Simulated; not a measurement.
# Ag4Hg2S4, PBE: a self-consistent calculation at fixed positions

Program: an electronic-structure code (development build), plane waves with its own PAW datasets. The cell matches entry 9009717 of the Crystallography Open Database, at 0.971 times its volume per atom.

## Input

Lengths are in Å, energies in eV and positions fractional. Keys for the starting density, mixing and convergence are left out.

```yaml
crystal:
  lattice:
    - [4.00007, 0.0, 0.0]
    - [0.0, 7.927059, 0.0]
    - [-1.918467, 0.0, 6.228352]
  atoms:
    - { symbol: Ag, position: [0.6297, 0.1511, 0.4081] }
    - { symbol: Ag, position: [0.3703, 0.6511, 0.0919] }
    - { symbol: Ag, position: [0.3703, 0.8489, 0.5919] }
    - { symbol: Ag, position: [0.6297, 0.3489, 0.9081] }
    - { symbol: Hg, position: [0.0, 0.0, 0.0] }
    - { symbol: Hg, position: [0.0, 0.5, 0.5] }
    - { symbol: S, position: [0.2014, 0.3705, 0.2338] }
    - { symbol: S, position: [0.7986, 0.8705, 0.2662] }
    - { symbol: S, position: [0.7986, 0.6295, 0.7662] }
    - { symbol: S, position: [0.2014, 0.1295, 0.7338] }
kpoints:
  mp_grid: { grid: [5, 3, 3], shift: [0.0, 0.5, 0.5] }
magnetization:
  spin_polarized: false
scf:
  occupations: { method: fermi_dirac }
  lower_state_search: "off"
hamiltonian:
  pseudopotentials: { kind: paw }
  xc: pbe
basis:
  ecutwfc: 420
```

## Result

- Free energy: -61597.8028 eV per cell, -6159.7803 eV per atom (its zero depends on the PAW datasets)
- Energy extrapolated to zero smearing: -61597.8026 eV per cell
- Valence electrons: 140
- k-points at the start of the run: 16
- Spin: not polarised

Electrons near each atom are the smooth valence density's integral over a sphere (radii in Å: Ag 1.40, Hg 1.40, S 1.32). The spheres may overlap, only waves up to 11 Å⁻¹ are summed, and the values aren't ionic charges.

| Atom | Electrons |
|---|---|
| Ag 1 | 18.03 |
| Ag 2 | 18.03 |
| Ag 3 | 18.03 |
| Ag 4 | 18.03 |
| Hg 5 | 18.69 |
| Hg 6 | 18.69 |
| S 7 | 5.39 |
| S 8 | 5.39 |
| S 9 | 5.39 |
| S 10 | 5.39 |

Long-wave Fourier components of the smooth valence density, as its integral over the cell times exp(-iG·r), in electrons:

| h k l | d, Å | Re | Im |
|---|---|---|---|
| 0 1 1 | 4.897 | 0.29 | 0.00 |
| 0 1 -1 | 4.897 | 0.29 | 0.00 |
| 0 2 0 | 3.963 | 10.0 | 0.00 |
| 1 0 0 | 3.823 | -6.28 | 0.00 |
| 1 1 0 | 3.443 | 23.8 | 0.00 |
| 1 -1 0 | 3.443 | -23.8 | 0.00 |
| 1 1 -1 | 3.422 | 24.6 | 0.00 |
| 1 -1 -1 | 3.422 | 24.6 | 0.00 |
| 0 2 1 | 3.344 | -15.8 | 0.00 |
| 0 2 -1 | 3.344 | 15.8 | 0.00 |
| 0 0 2 | 3.114 | 35.7 | 0.00 |
| 0 1 2 | 2.898 | 35.2 | 0.00 |
| 0 1 -2 | 2.898 | -35.2 | 0.00 |
| 1 0 -2 | 2.862 | 41.9 | 0.00 |

This state isn't known to be the ground state.
